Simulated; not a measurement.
# S8Y4K2Ag2, PBE: a self-consistent calculation at fixed positions

Program: an electronic-structure code (development build), plane waves with its own PAW datasets. The cell is a known structure type with other elements put in, at an estimated volume. It was generated, and needn't be a real material.

## Input

Lengths are in Å, energies in eV and positions fractional. Keys for the starting density, mixing and convergence are left out.

```yaml
crystal:
  lattice:
    - [4.021741, 0.0, 0.0]
    - [2.010871, -6.803229, 0.0]
    - [0.0, 0.0, -13.896237]
  atoms:
    - { symbol: S, position: [0.43253, 0.13494, 0.75] }
    - { symbol: S, position: [0.56747, 0.86506, 0.25] }
    - { symbol: "Y", position: [0.36587, 0.26826, 0.93709] }
    - { symbol: "Y", position: [0.63413, 0.73174, 0.43709] }
    - { symbol: "Y", position: [0.63413, 0.73174, 0.06291] }
    - { symbol: "Y", position: [0.36587, 0.26826, 0.56291] }
    - { symbol: K, position: [0.1095, 0.781, 0.75] }
    - { symbol: K, position: [0.8905, 0.219, 0.25] }
    - { symbol: Ag, position: [0.83765, 0.3247, 0.75] }
    - { symbol: Ag, position: [0.16235, 0.6753, 0.25] }
    - { symbol: S, position: [0.26412, 0.47176, 0.38886] }
    - { symbol: S, position: [0.73588, 0.52824, 0.88886] }
    - { symbol: S, position: [0.73588, 0.52824, 0.61114] }
    - { symbol: S, position: [0.26412, 0.47176, 0.11114] }
    - { symbol: S, position: [0.0, 0.0, 0.0] }
    - { symbol: S, position: [0.0, 0.0, 0.5] }
kpoints:
  mp_grid: { grid: [5, 3, 2], shift: [0.5, 0.5, 0.5] }
magnetization:
  spin_polarized: false
scf:
  occupations: { method: fermi_dirac }
  lower_state_search: "off"
hamiltonian:
  pseudopotentials: { kind: paw }
  xc: pbe
basis:
  ecutwfc: 420
```

## Result

- Free energy: -40893.1171 eV per cell, -2555.8198 eV per atom (its zero depends on the PAW datasets)
- Energy extrapolated to zero smearing: -40893.1169 eV per cell
- Valence electrons: 148
- k-points at the start of the run: 8
- Spin: not polarised

Electrons near each atom are the smooth valence density's integral over a sphere (radii in Å: S 1.32, Y 1.40, K 1.40, Ag 1.40). The spheres may overlap, only waves up to 11 Å⁻¹ are summed, and the values aren't ionic charges.

| Atom | Electrons |
|---|---|
| S 1 | 5.52 |
| S 2 | 5.52 |
| Y 3 | 8.79 |
| Y 4 | 8.79 |
| Y 5 | 8.79 |
| Y 6 | 8.79 |
| K 7 | 7.84 |
| K 8 | 7.84 |
| Ag 9 | 18.43 |
| Ag 10 | 18.43 |
| S 11 | 5.47 |
| S 12 | 5.47 |
| S 13 | 5.47 |
| S 14 | 5.47 |
| S 15 | 5.34 |
| S 16 | 5.34 |

Long-wave Fourier components of the smooth valence density, as its integral over the cell times exp(-iG·r), in electrons:

| h k l | d, Å | Re | Im |
|---|---|---|---|
| 0 0 2 | 6.948 | -21.0 | 0.00 |
| 0 1 0 | 6.803 | -20.1 | 0.00 |
| 0 1 1 | 6.110 | 34.2 | 0.00 |
| 0 1 -1 | 6.110 | -34.2 | 0.00 |
| 0 1 2 | 4.861 | 9.13 | 0.00 |
| 0 1 -2 | 4.861 | 9.13 | 0.00 |
| 1 0 0 | 3.857 | 6.56 | 0.00 |
| 1 1 0 | 3.857 | 6.56 | 0.00 |
| 0 1 3 | 3.829 | 2.28 | 0.00 |
| 0 1 -3 | 3.829 | -2.28 | 0.00 |
| 1 0 1 | 3.716 | -15.8 | 0.00 |
| 1 0 -1 | 3.716 | 15.8 | 0.00 |
| 1 1 1 | 3.716 | 15.8 | 0.00 |
| 1 1 -1 | 3.716 | -15.8 | 0.00 |

This state isn't known to be the ground state.
